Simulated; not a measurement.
# Bi2Hf4S8, RPBE: a self-consistent calculation at fixed positions

Program: an electronic-structure code (development build), plane waves with its own PAW datasets. The cell is a known structure type with other elements put in, at an estimated volume. It was generated, and needn't be a real material.

## Input

Lengths are in Å, energies in eV and positions fractional. Keys for the starting density, mixing and convergence are left out.

```yaml
crystal:
  lattice:
    - [0.0, 5.527143, 5.527143]
    - [5.527143, 0.0, 5.527143]
    - [5.527143, 5.527143, 0.0]
  atoms:
    - { symbol: Bi, position: [0.125, 0.125, 0.125] }
    - { symbol: Bi, position: [0.875, 0.875, 0.875] }
    - { symbol: Hf, position: [0.5, 0.5, 0.5] }
    - { symbol: Hf, position: [0.0, 0.5, 0.5] }
    - { symbol: Hf, position: [0.5, 0.5, 0.0] }
    - { symbol: Hf, position: [0.5, 0.0, 0.5] }
    - { symbol: S, position: [0.2591, 0.2591, 0.2591] }
    - { symbol: S, position: [0.2773, 0.7409, 0.7409] }
    - { symbol: S, position: [0.2591, 0.2591, 0.7227] }
    - { symbol: S, position: [0.7409, 0.2773, 0.7409] }
    - { symbol: S, position: [0.7227, 0.2591, 0.2591] }
    - { symbol: S, position: [0.7409, 0.7409, 0.7409] }
    - { symbol: S, position: [0.2591, 0.7227, 0.2591] }
    - { symbol: S, position: [0.7409, 0.7409, 0.2773] }
kpoints:
  mp_grid: { grid: [3, 3, 3], shift: [0.0, 0.0, 0.0] }
magnetization:
  spin_polarized: false
scf:
  occupations: { method: fermi_dirac, width: 0.1126 }
  lower_state_search: "off"
hamiltonian:
  pseudopotentials: { kind: paw }
  xc: rpbe
basis:
  ecutwfc: 420
```

## Result

- Free energy: -95015.4102 eV per cell, -6786.8150 eV per atom (its zero depends on the PAW datasets)
- Energy extrapolated to zero smearing: -95015.2161 eV per cell
- Valence electrons: 182
- k-points at the start of the run: 4
- Spin: not polarised

Electrons near each atom are the smooth valence density's integral over a sphere (radii in Å: Bi 1.40, Hf 1.40, S 1.32). The spheres may overlap, only waves up to 11 Å⁻¹ are summed, and the values aren't ionic charges.

| Atom | Electrons |
|---|---|
| Bi 1 | 12.89 |
| Bi 2 | 12.89 |
| Hf 3 | 23.82 |
| Hf 4 | 23.82 |
| Hf 5 | 23.82 |
| Hf 6 | 23.82 |
| S 7 | 5.46 |
| S 8 | 5.46 |
| S 9 | 5.46 |
| S 10 | 5.46 |
| S 11 | 5.46 |
| S 12 | 5.46 |
| S 13 | 5.46 |
| S 14 | 5.46 |

Long-wave Fourier components of the smooth valence density, as its integral over the cell times exp(-iG·r), in electrons:

| h k l | d, Å | Re | Im |
|---|---|---|---|
| 0 0 1 | 6.382 | -32.3 | 0.00 |
| 0 1 0 | 6.382 | -32.3 | 0.00 |
| 1 0 0 | 6.382 | -32.3 | 0.00 |
| 1 1 1 | 6.382 | 32.3 | 0.00 |
| 0 1 -1 | 3.908 | 20.2 | 0.00 |
| 1 0 -1 | 3.908 | 20.2 | 0.00 |
| 1 1 2 | 3.908 | -20.2 | 0.00 |
| 1 2 1 | 3.908 | -20.2 | 0.00 |
| 1 -1 0 | 3.908 | 20.2 | 0.00 |
| 2 1 1 | 3.908 | -20.2 | 0.00 |
| 0 1 2 | 3.333 | -48.5 | 0.00 |
| 0 2 1 | 3.333 | -48.5 | 0.00 |
| 1 0 2 | 3.333 | -48.5 | 0.00 |
| 1 2 2 | 3.333 | -48.5 | 0.00 |

This state isn't known to be the ground state.
